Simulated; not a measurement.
# Ga2SiMn3Ba3, r2SCAN with spin-orbit coupling: a self-consistent calculation at fixed positions

Program: an electronic-structure code (development build), plane waves with its own PAW datasets. The cell is a known structure type with other elements put in, then strained and with its atoms displaced. It was generated, and needn't be a real material.

## Input

Lengths are in Å, energies in eV and positions fractional. Keys for the starting density, mixing and convergence are left out.

```yaml
crystal:
  lattice:
    - [3.59699, 6.356111, -0.120037]
    - [-3.585844, 6.349676, 0.15995]
    - [-0.17092, 0.014067, 4.603032]
  atoms:
    - { symbol: Ga, position: [0.329786, 0.347628, 0.002596] }
    - { symbol: Ga, position: [0.665279, 0.663606, 0.997129] }
    - { symbol: Si, position: [0.99399, 0.006691, 0.515313] }
    - { symbol: Mn, position: [0.222065, 0.775162, 0.003262] }
    - { symbol: Mn, position: [0.764764, 0.028723, 0.008752] }
    - { symbol: Mn, position: [0.000726, 0.239558, 0.027749] }
    - { symbol: Ba, position: [0.578906, 0.419906, 0.516821] }
    - { symbol: Ba, position: [0.445738, 0.985317, 0.514297] }
    - { symbol: Ba, position: [0.988892, 0.571012, 0.486488] }
kpoints:
  mp_grid: { grid: [3, 3, 4], shift: [0.5, 0.5, 0.0] }
magnetization:
  noncollinear: true
  spin_orbit: true
scf:
  occupations: { method: fermi_dirac }
hamiltonian:
  pseudopotentials: { kind: paw_fr }
  xc: r2scan
basis:
  ecutwfc: 500
```

## Result

- Free energy: -37768.0525 eV per cell, -4196.4503 eV per atom (its zero depends on the PAW datasets)
- Energy extrapolated to zero smearing: -37767.7404 eV per cell
- Valence electrons: 105
- k-points at the start of the run: 19
- Spin: spinor wavefunctions, with every site's spin moment under 0.01 μB

Electrons near each atom are the smooth valence density's integral over a sphere (radii in Å: Ga 1.40, Si 1.40, Mn 1.40, Ba 1.40). The spheres may overlap, only waves up to 11 Å⁻¹ are summed, and the values aren't ionic charges.

| Atom | Electrons |
|---|---|
| Ga 1 | 12.06 |
| Ga 2 | 12.09 |
| Si 3 | 3.12 |
| Mn 4 | 14.08 |
| Mn 5 | 14.12 |
| Mn 6 | 14.11 |
| Ba 7 | 7.53 |
| Ba 8 | 7.48 |
| Ba 9 | 7.50 |

Long-wave Fourier components of the smooth valence density, as its integral over the cell times exp(-iG·r), in electrons:

| h k l | d, Å | Re | Im |
|---|---|---|---|
| 1 1 0 | 6.353 | 4.12 | -0.38 |
| 1 0 0 | 6.248 | 2.48 | 1.63 |
| 0 1 0 | 6.237 | 0.74 | -1.97 |
| 0 0 1 | 4.593 | 39.5 | -2.23 |
| 0 1 1 | 3.827 | 3.10 | -2.08 |
| 1 0 -1 | 3.817 | 6.76 | 2.09 |
| 1 1 1 | 3.733 | 7.60 | 0.49 |
| 1 1 -1 | 3.711 | 9.11 | 0.23 |
| 2 1 0 | 3.650 | 8.53 | -11.9 |
| 1 2 0 | 3.643 | 11.8 | 11.1 |
| 1 0 1 | 3.594 | 6.56 | -4.24 |
| 1 -1 0 | 3.584 | 4.43 | 13.0 |
| 0 1 -1 | 3.582 | 6.55 | -1.43 |
| 2 2 0 | 3.176 | -9.81 | 5.44 |

A later search on this cell and these settings reached a lower state, so the state above isn't the ground state.
